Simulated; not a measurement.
# Lu2Si2O7, r2SCAN: a self-consistent calculation at fixed positions

Program: an electronic-structure code (development build), plane waves with its own PAW datasets. The cell matches entry 8100597 of the Crystallography Open Database, at 1.042 times its volume per atom.

## Input

Lengths are in Å, energies in eV and positions fractional. Keys for the starting density, mixing and convergence are left out.

```yaml
crystal:
  lattice:
    - [3.42821307, 4.47918699, 0.0]
    - [3.42821307, -4.47918699, 0.0]
    - [0.99239721, 0.0, -4.67287444]
  atoms:
    - { symbol: Lu, position: [0.30718, 0.69282, 0.0] }
    - { symbol: Lu, position: [0.69282, 0.30718, 0.0] }
    - { symbol: Si, position: [0.2196, 0.2196, 0.5879] }
    - { symbol: Si, position: [0.7804, 0.7804, 0.4121] }
    - { symbol: O, position: [0.0, 0.0, 0.5] }
    - { symbol: O, position: [0.3832, 0.3832, 0.2844] }
    - { symbol: O, position: [0.6168, 0.6168, 0.7156] }
    - { symbol: O, position: [0.3877, 0.0857, 0.78] }
    - { symbol: O, position: [0.9143, 0.6123, 0.22] }
    - { symbol: O, position: [0.6123, 0.9143, 0.22] }
    - { symbol: O, position: [0.0857, 0.3877, 0.78] }
kpoints:
  mp_grid: { grid: [4, 4, 4], shift: [0.5, 0.5, 0.0] }
magnetization:
  spin_polarized: false
scf:
  occupations: { method: fermi_dirac, width: 0.0135 }
  lower_state_search: "off"
hamiltonian:
  pseudopotentials: { kind: paw }
  xc: r2scan
basis:
  ecutwfc: 500
```

## Result

- Free energy: -34765.6665 eV per cell, -3160.5151 eV per atom (its zero depends on the PAW datasets)
- Energy extrapolated to zero smearing: -34765.6665 eV per cell
- Valence electrons: 100
- k-points at the start of the run: 22
- Spin: not polarised

Electrons near each atom are the smooth valence density's integral over a sphere (radii in Å: Lu 1.40, Si 1.40, O 0.95). The spheres may overlap, only waves up to 11 Å⁻¹ are summed, and the values aren't ionic charges.

| Atom | Electrons |
|---|---|
| Lu 1 | 22.94 |
| Lu 2 | 22.94 |
| Si 3 | 6.86 |
| Si 4 | 6.86 |
| O 5 | 5.98 |
| O 6 | 5.90 |
| O 7 | 5.90 |
| O 8 | 5.87 |
| O 9 | 5.87 |
| O 10 | 5.87 |
| O 11 | 5.87 |

Long-wave Fourier components of the smooth valence density, as its integral over the cell times exp(-iG·r), in electrons:

| h k l | d, Å | Re | Im |
|---|---|---|---|
| 0 1 0 | 5.369 | -15.9 | 0.00 |
| 1 0 0 | 5.369 | -15.9 | 0.00 |
| 0 0 1 | 4.673 | 34.3 | 0.00 |
| 1 -1 0 | 4.479 | -17.5 | 0.00 |
| 0 1 1 | 3.857 | -10.8 | 0.00 |
| 1 0 1 | 3.857 | -10.8 | 0.00 |
| 1 1 0 | 3.353 | 20.7 | 0.00 |
| 0 1 -1 | 3.266 | -21.9 | 0.00 |
| 1 0 -1 | 3.266 | -21.9 | 0.00 |
| 1 -1 1 | 3.234 | -36.7 | 0.00 |
| 1 -1 -1 | 3.234 | -36.7 | 0.00 |
| 1 1 1 | 3.040 | 40.2 | 0.00 |
| 1 -2 0 | 2.728 | 25.4 | 0.00 |
| 2 -1 0 | 2.728 | 25.4 | 0.00 |

This state isn't known to be the ground state.
